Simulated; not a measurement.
# CdN2Br2, a composed functional: a self-consistent calculation at fixed positions

Program: an electronic-structure code (development build), plane waves with its own PAW datasets. The cell is a known structure type with other elements put in, at an estimated volume. It was generated, and needn't be a real material.

## Input

Lengths are in Å, energies in eV and positions fractional. Keys for the starting density, mixing and convergence are left out.

```yaml
crystal:
  lattice:
    - [4.239804, 4.297225, 0.0]
    - [4.239804, -4.297225, 0.0]
    - [0.0, 0.0, -4.105306]
  atoms:
    - { symbol: Cd, position: [0.0, 0.0, 0.0] }
    - { symbol: "N", position: [0.25, 0.75, 0.0] }
    - { symbol: "N", position: [0.75, 0.25, 0.0] }
    - { symbol: Br, position: [0.226, 0.226, 0.5] }
    - { symbol: Br, position: [0.774, 0.774, 0.5] }
kpoints:
  mp_grid: { grid: [3, 3, 5], shift: [0.0, 0.0, 0.0] }
magnetization:
  spin_polarized: false
scf:
  occupations: { method: cold, width: 0.068 }
  lower_state_search: "off"
hamiltonian:
  pseudopotentials: { kind: paw }
  xc: { exchange: { pbe: 0.42, rpbe: 0.58 }, correlation: pbe }
basis:
  ecutwfc: 420
```

## Result

- Free energy: -14591.4914 eV per cell, -2918.2983 eV per atom (its zero depends on the PAW datasets)
- Energy extrapolated to zero smearing: -14591.4892 eV per cell
- Valence electrons: 44
- k-points at the start of the run: 12
- Spin: not polarised

Electrons near each atom are the smooth valence density's integral over a sphere (radii in Å: Cd 1.40, N 1.02, Br 1.40). The spheres may overlap, only waves up to 11 Å⁻¹ are summed, and the values aren't ionic charges.

| Atom | Electrons |
|---|---|
| Cd 1 | 18.77 |
| N 2 | 4.17 |
| N 3 | 4.17 |
| Br 4 | 5.89 |
| Br 5 | 5.89 |

Long-wave Fourier components of the smooth valence density, as its integral over the cell times exp(-iG·r), in electrons:

| h k l | d, Å | Re | Im |
|---|---|---|---|
| 0 1 0 | 6.036 | 19.3 | 0.00 |
| 1 0 0 | 6.036 | 19.3 | 0.00 |
| 1 -1 0 | 4.297 | 16.9 | 0.00 |
| 1 1 0 | 4.240 | 15.5 | 0.00 |
| 0 0 1 | 4.105 | 15.0 | 0.00 |
| 0 1 1 | 3.395 | 13.3 | 0.00 |
| 0 1 -1 | 3.395 | 13.3 | 0.00 |
| 1 0 1 | 3.395 | 13.3 | 0.00 |
| 1 0 -1 | 3.395 | 13.3 | 0.00 |
| 0 2 0 | 3.018 | 1.74 | 0.00 |
| 2 0 0 | 3.018 | 1.74 | 0.00 |
| 1 -1 1 | 2.968 | 1.52 | 0.00 |
| 1 -1 -1 | 2.968 | 1.52 | 0.00 |
| 1 1 1 | 2.949 | 24.8 | 0.00 |

This state isn't known to be the ground state.
